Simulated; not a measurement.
# C8H8I8, PBEsol: a self-consistent calculation at fixed positions

Program: an electronic-structure code (development build), plane waves with its own PAW datasets. The cell is disordered. It was generated, and needn't be a real material.

## Input

Lengths are in Å, energies in eV and positions fractional. Keys for the starting density, mixing and convergence are left out.

```yaml
crystal:
  lattice:
    - [8.187243, -0.862654, 1.651994]
    - [-0.204604, 7.588477, -0.502239]
    - [-0.37185, -0.256899, 7.698407]
  atoms:
    - { symbol: C, position: [0.028865, 0.166864, 0.046259] }
    - { symbol: C, position: [0.901514, 0.717064, 0.955574] }
    - { symbol: C, position: [0.405969, 0.976908, 0.493775] }
    - { symbol: C, position: [0.205113, 0.775776, 0.25703] }
    - { symbol: C, position: [0.689753, 0.773246, 0.346084] }
    - { symbol: C, position: [0.270673, 0.44885, 0.131182] }
    - { symbol: C, position: [0.779815, 0.161326, 0.457309] }
    - { symbol: C, position: [0.088588, 0.528212, 0.776579] }
    - { symbol: H, position: [0.015498, 0.426473, 0.533946] }
    - { symbol: H, position: [0.290968, 0.154965, 0.081689] }
    - { symbol: H, position: [0.753025, 0.439347, 0.978577] }
    - { symbol: H, position: [0.538779, 0.156921, 0.908374] }
    - { symbol: H, position: [0.45557, 0.751167, 0.170678] }
    - { symbol: H, position: [0.872729, 0.263788, 0.897499] }
    - { symbol: H, position: [0.636505, 0.699763, 0.026515] }
    - { symbol: H, position: [0.052538, 0.66874, 0.509697] }
    - { symbol: I, position: [0.750688, 0.951909, 0.765397] }
    - { symbol: I, position: [0.922459, 0.495966, 0.244051] }
    - { symbol: I, position: [0.309383, 0.256841, 0.769894] }
    - { symbol: I, position: [0.365421, 0.584754, 0.481552] }
    - { symbol: I, position: [0.130772, 0.135571, 0.394584] }
    - { symbol: I, position: [0.546356, 0.242896, 0.238546] }
    - { symbol: I, position: [0.697818, 0.494461, 0.664199] }
    - { symbol: I, position: [0.333585, 0.831615, 0.884982] }
kpoints:
  mp_grid: { grid: [3, 3, 3], shift: [0.5, 0.5, 0.0] }
magnetization:
  spin_polarized: false
scf:
  occupations: { method: gaussian, width: 0.0292 }
  lower_state_search: "off"
hamiltonian:
  pseudopotentials: { kind: paw }
  xc: pbesol
basis:
  ecutwfc: 420
```

## Result

- Free energy: -61493.5876 eV per cell, -2562.2328 eV per atom (its zero depends on the PAW datasets)
- Energy extrapolated to zero smearing: -61493.5835 eV per cell
- Valence electrons: 176
- k-points at the start of the run: 14
- Spin: not polarised

Electrons near each atom are the smooth valence density's integral over a sphere (radii in Å: C 1.06, H 0.66, I 1.40). The spheres may overlap, only waves up to 11 Å⁻¹ are summed, and the values aren't ionic charges.

| Atom | Electrons |
|---|---|
| C 1 | 2.88 |
| C 2 | 2.88 |
| C 3 | 2.88 |
| C 4 | 2.90 |
| C 5 | 2.84 |
| C 6 | 2.89 |
| C 7 | 2.88 |
| C 8 | 2.89 |
| H 9 | 0.43 |
| H 10 | 0.42 |
| H 11 | 0.42 |
| H 12 | 0.42 |
| H 13 | 0.42 |
| H 14 | 0.44 |
| H 15 | 0.41 |
| H 16 | 0.42 |
| I 17 | 14.87 |
| I 18 | 14.81 |
| I 19 | 14.87 |
| I 20 | 14.84 |
| I 21 | 14.86 |
| I 22 | 14.89 |
| I 23 | 14.90 |
| I 24 | 14.89 |

Long-wave Fourier components of the smooth valence density, as its integral over the cell times exp(-iG·r), in electrons:

| h k l | d, Å | Re | Im |
|---|---|---|---|
| 1 0 0 | 8.229 | -13.0 | -10.6 |
| 0 0 1 | 7.598 | -15.2 | 5.27 |
| 0 1 0 | 7.508 | -12.3 | -13.5 |
| 1 0 1 | 6.022 | -0.29 | -13.5 |
| 1 -1 0 | 5.941 | 1.59 | -5.64 |
| 0 1 -1 | 5.561 | 26.4 | -4.05 |
| 1 0 -1 | 5.227 | 6.78 | 13.6 |
| 1 1 0 | 5.221 | -6.60 | -7.70 |
| 0 1 1 | 5.144 | -2.49 | 17.7 |
| 1 -1 1 | 5.102 | -27.6 | 7.78 |
| 1 1 1 | 4.376 | -13.9 | 3.88 |
| 1 -1 -1 | 4.348 | -4.61 | -21.5 |
| 1 1 -1 | 4.234 | -8.00 | 10.2 |
| 2 0 0 | 4.114 | -25.5 | 15.0 |

This state isn't known to be the ground state.
